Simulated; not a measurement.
# Fe2Rb2S4, PBE +U: a self-consistent calculation at fixed positions

Program: an electronic-structure code (development build), plane waves with its own PAW datasets. The cell is strained, with displaced atoms. It was generated, and needn't be a real material.

## Input

Lengths are in Å, energies in eV and positions fractional. Keys for the starting density, mixing and convergence are left out.

```yaml
crystal:
  lattice:
    - [3.633899, 5.805399, -0.057266]
    - [3.614038, -5.79311, 0.021957]
    - [2.095111, 0.037822, -5.04132]
  atoms:
    - { symbol: Fe, position: [0.026374, 0.018383, 0.699732], spin: 4.0 }
    - { symbol: Fe, position: [0.991473, 0.990741, 0.269531], spin: 4.0 }
    - { symbol: Rb, position: [0.346044, 0.627727, 0.776787] }
    - { symbol: Rb, position: [0.688929, 0.365166, 0.252388] }
    - { symbol: S, position: [0.297352, 0.079321, 0.907082] }
    - { symbol: S, position: [0.942041, 0.756587, 0.590273] }
    - { symbol: S, position: [0.683058, 0.903871, 0.081327] }
    - { symbol: S, position: [0.0786, 0.275975, 0.414231] }
kpoints:
  mp_grid: { grid: [3, 3, 4], shift: [0.5, 0.0, 0.5] }
magnetization:
  spin_polarized: true
scf:
  occupations: { method: fermi_dirac, width: 0.1264 }
hamiltonian:
  pseudopotentials: { kind: paw }
  xc: pbe
  hubbard:
    projectors: all-electron-ortho-atomic
    sites:
      - { species: Fe, l: d, u_eff: 1.82 }
      - { species: S, l: p, u_eff: 0.0 }
    v: [{ species: [Fe, S], l: [d, p], v: 0.55, r_cut: 2.26 }]
basis:
  ecutwfc: 420
```

## Result

- Free energy: -19106.8798 eV per cell, -2388.3600 eV per atom (its zero depends on the PAW datasets)
- Energy extrapolated to zero smearing: -19106.8697 eV per cell
- Valence electrons: 74
- k-points at the start of the run: 18
- Spin: collinear
- Total spin moment of the cell: about 0.0 μB

Electrons near each atom are the smooth valence density's integral over a sphere (radii in Å: Fe 1.40, Rb 1.40, S 1.32). The spheres may overlap, only waves up to 11 Å⁻¹ are summed, and the values aren't ionic charges. The spin moments are the program's own, from other spheres that don't overlap.

| Atom | Electrons | Spin moment, μB |
|---|---|---|
| Fe 1 | 16.67 | -2.47 |
| Fe 2 | 16.19 | 2.71 |
| Rb 3 | 7.46 | 0.00 |
| Rb 4 | 7.45 | 0.00 |
| S 5 | 5.34 | 0.01 |
| S 6 | 6.04 | -0.02 |
| S 7 | 5.24 | -0.01 |
| S 8 | 5.75 | -0.03 |

Long-wave Fourier components of the smooth valence density, as its integral over the cell times exp(-iG·r), in electrons:

| h k l | d, Å | Re | Im |
|---|---|---|---|
| 1 -1 0 | 5.799 | 29.6 | 0.03 |
| 0 1 0 | 5.793 | 27.0 | -0.53 |
| 1 0 0 | 5.783 | 27.2 | -1.66 |
| 0 0 1 | 5.031 | -4.85 | -0.31 |
| 1 0 1 | 4.671 | 0.30 | -1.36 |
| 0 1 1 | 4.629 | -8.53 | 1.73 |
| 1 -1 1 | 3.826 | -8.81 | 2.23 |
| 1 -1 -1 | 3.775 | -4.65 | 0.14 |
| 1 1 1 | 3.472 | -5.07 | 0.06 |
| 1 -2 0 | 3.349 | 30.7 | -2.37 |
| 2 -1 0 | 3.343 | 31.0 | -4.82 |
| 1 1 0 | 3.340 | 24.8 | -2.87 |
| 0 1 -1 | 3.298 | 5.38 | 1.32 |
| 1 0 -1 | 3.279 | -24.4 | 1.37 |

This state isn't known to be the ground state.
